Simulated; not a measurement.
# H2Ge4In2, r2SCAN: a self-consistent calculation at fixed positions

Program: an electronic-structure code (development build), plane waves with its own PAW datasets. The cell is a known structure type with other elements put in, then strained and with its atoms displaced. It was generated, and needn't be a real material.

## Input

Lengths are in Å, energies in eV and positions fractional. Keys for the starting density, mixing and convergence are left out.

```yaml
crystal:
  lattice:
    - [5.955771, 0.063449, 0.097406]
    - [0.055005, 5.068447, 0.116032]
    - [0.060555, 0.083207, 3.611718]
  atoms:
    - { symbol: H, position: [0.507544, 0.204633, 0.011408] }
    - { symbol: H, position: [0.014809, 0.792812, 0.484711] }
    - { symbol: Ge, position: [0.65705, 0.038898, 0.964379] }
    - { symbol: Ge, position: [0.160614, 0.999372, 0.535413] }
    - { symbol: Ge, position: [0.366913, 0.468475, 0.988468] }
    - { symbol: Ge, position: [0.862573, 0.524042, 0.499362] }
    - { symbol: In, position: [0.999937, 0.253283, 0.048703] }
    - { symbol: In, position: [0.509317, 0.733761, 0.527176] }
kpoints:
  mp_grid: { grid: [3, 4, 5], shift: [0.0, 0.5, 0.0] }
magnetization:
  spin_polarized: false
scf:
  occupations: { method: gaussian, width: 0.0305 }
  lower_state_search: "off"
hamiltonian:
  pseudopotentials: { kind: paw }
  xc: r2scan
basis:
  ecutwfc: 500
```

## Result

- Free energy: -28454.9669 eV per cell, -3556.8709 eV per atom (its zero depends on the PAW datasets)
- Energy extrapolated to zero smearing: -28454.9663 eV per cell
- Valence electrons: 84
- k-points at the start of the run: 30
- Spin: not polarised

Electrons near each atom are the smooth valence density's integral over a sphere (radii in Å: H 0.66, Ge 1.40, In 1.40). The spheres may overlap, only waves up to 11 Å⁻¹ are summed, and the values aren't ionic charges.

| Atom | Electrons |
|---|---|
| H 1 | 1.05 |
| H 2 | 0.87 |
| Ge 3 | 13.74 |
| Ge 4 | 13.67 |
| Ge 5 | 13.49 |
| Ge 6 | 13.48 |
| In 7 | 12.34 |
| In 8 | 12.28 |

Long-wave Fourier components of the smooth valence density, as its integral over the cell times exp(-iG·r), in electrons:

| h k l | d, Å | Re | Im |
|---|---|---|---|
| 1 0 0 | 5.952 | -0.47 | 0.69 |
| 0 1 0 | 5.064 | -0.77 | -3.46 |
| 1 1 0 | 3.896 | -0.18 | -13.6 |
| 1 -1 0 | 3.819 | 1.90 | 12.0 |
| 0 0 1 | 3.607 | -0.34 | 4.15 |
| 1 0 1 | 3.130 | -9.22 | -3.20 |
| 1 0 -1 | 3.042 | -10.2 | 5.23 |
| 0 1 1 | 3.003 | -2.46 | -18.1 |
| 2 0 0 | 2.976 | 5.83 | 0.47 |
| 0 1 -1 | 2.877 | 3.24 | -24.3 |
| 1 1 1 | 2.724 | 1.40 | 30.8 |
| 1 -1 -1 | 2.640 | -1.38 | 25.8 |
| 1 -1 1 | 2.605 | 0.02 | 26.3 |
| 2 1 0 | 2.589 | -6.17 | -32.5 |

This state isn't known to be the ground state.
